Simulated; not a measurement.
# Se2CrCu, r2SCAN +U: a self-consistent calculation at fixed positions

Program: an electronic-structure code (development build), plane waves with its own PAW datasets. The cell is strained, with displaced atoms. It was generated, and needn't be a real material.

## Input

Lengths are in Å, energies in eV and positions fractional. Keys for the starting density, mixing and convergence are left out.

```yaml
crystal:
  lattice:
    - [3.720941, 0.002064, 0.067834]
    - [-1.858683, 3.26254, 0.006271]
    - [-1.740315, 1.168615, 6.600938]
  atoms:
    - { symbol: Se, position: [0.040878, 0.963243, 0.015125] }
    - { symbol: Se, position: [0.15985, 0.869014, 0.405478] }
    - { symbol: Cr, position: [0.695506, 0.167197, 0.242138] }
    - { symbol: Cu, position: [0.326422, 0.760737, 0.819449] }
kpoints:
  mp_grid: { grid: [6, 6, 3], shift: [0.0, 0.5, 0.0] }
magnetization:
  spin_polarized: true
scf:
  occupations: { method: fermi_dirac, width: 0.0289 }
hamiltonian:
  pseudopotentials: { kind: paw }
  xc: r2scan
  hubbard:
    projectors: all-electron-ortho-atomic
    sites:
      - { species: Cr, l: d, u_eff: 2.2 }
      - { species: Cu, l: d, u_eff: 6.67 }
    double_counting: amf
basis:
  ecutwfc: 500
```

## Result

- Free energy: -20970.1978 eV per cell, -5242.5494 eV per atom (its zero depends on the PAW datasets)
- Energy extrapolated to zero smearing: -20970.1958 eV per cell
- Valence electrons: 65
- k-points at the start of the run: 54
- Spin: collinear
- Total spin moment of the cell: about -0.5 μB

Electrons near each atom are the smooth valence density's integral over a sphere (radii in Å: Se 1.40, Cr 1.40, Cu 1.40). The spheres may overlap, only waves up to 11 Å⁻¹ are summed, and the values aren't ionic charges. The spin moments are the program's own, from other spheres that don't overlap.

| Atom | Electrons | Spin moment, μB |
|---|---|---|
| Se 1 | 15.32 | -0.07 |
| Se 2 | 15.38 | -0.04 |
| Cr 3 | 13.53 | -0.15 |
| Cu 4 | 18.34 | -0.06 |

Long-wave Fourier components of the smooth valence density, as its integral over the cell times exp(-iG·r), in electrons:

| h k l | d, Å | Re | Im |
|---|---|---|---|
| 0 0 1 | 6.617 | 10.5 | -6.03 |
| 0 0 2 | 3.308 | -3.93 | 19.2 |
| 1 0 0 | 3.212 | 6.84 | -16.6 |
| 0 1 0 | 3.207 | 24.7 | 17.4 |
| 1 -1 -1 | 3.179 | 16.4 | 8.56 |
| 0 1 1 | 3.123 | -11.7 | -7.55 |
| 1 -1 0 | 3.090 | -16.0 | -8.36 |
| 1 0 -1 | 3.034 | -12.5 | 7.02 |
| 1 0 1 | 2.764 | 16.9 | -7.14 |
| 0 1 -1 | 2.696 | 20.4 | 9.97 |
| 1 -1 -2 | 2.684 | 20.4 | -0.39 |
| 0 1 2 | 2.552 | -10.2 | 8.07 |
| 1 -1 1 | 2.530 | -4.16 | 3.17 |
| 1 0 -2 | 2.454 | 0.81 | -3.93 |

This state isn't known to be the ground state.
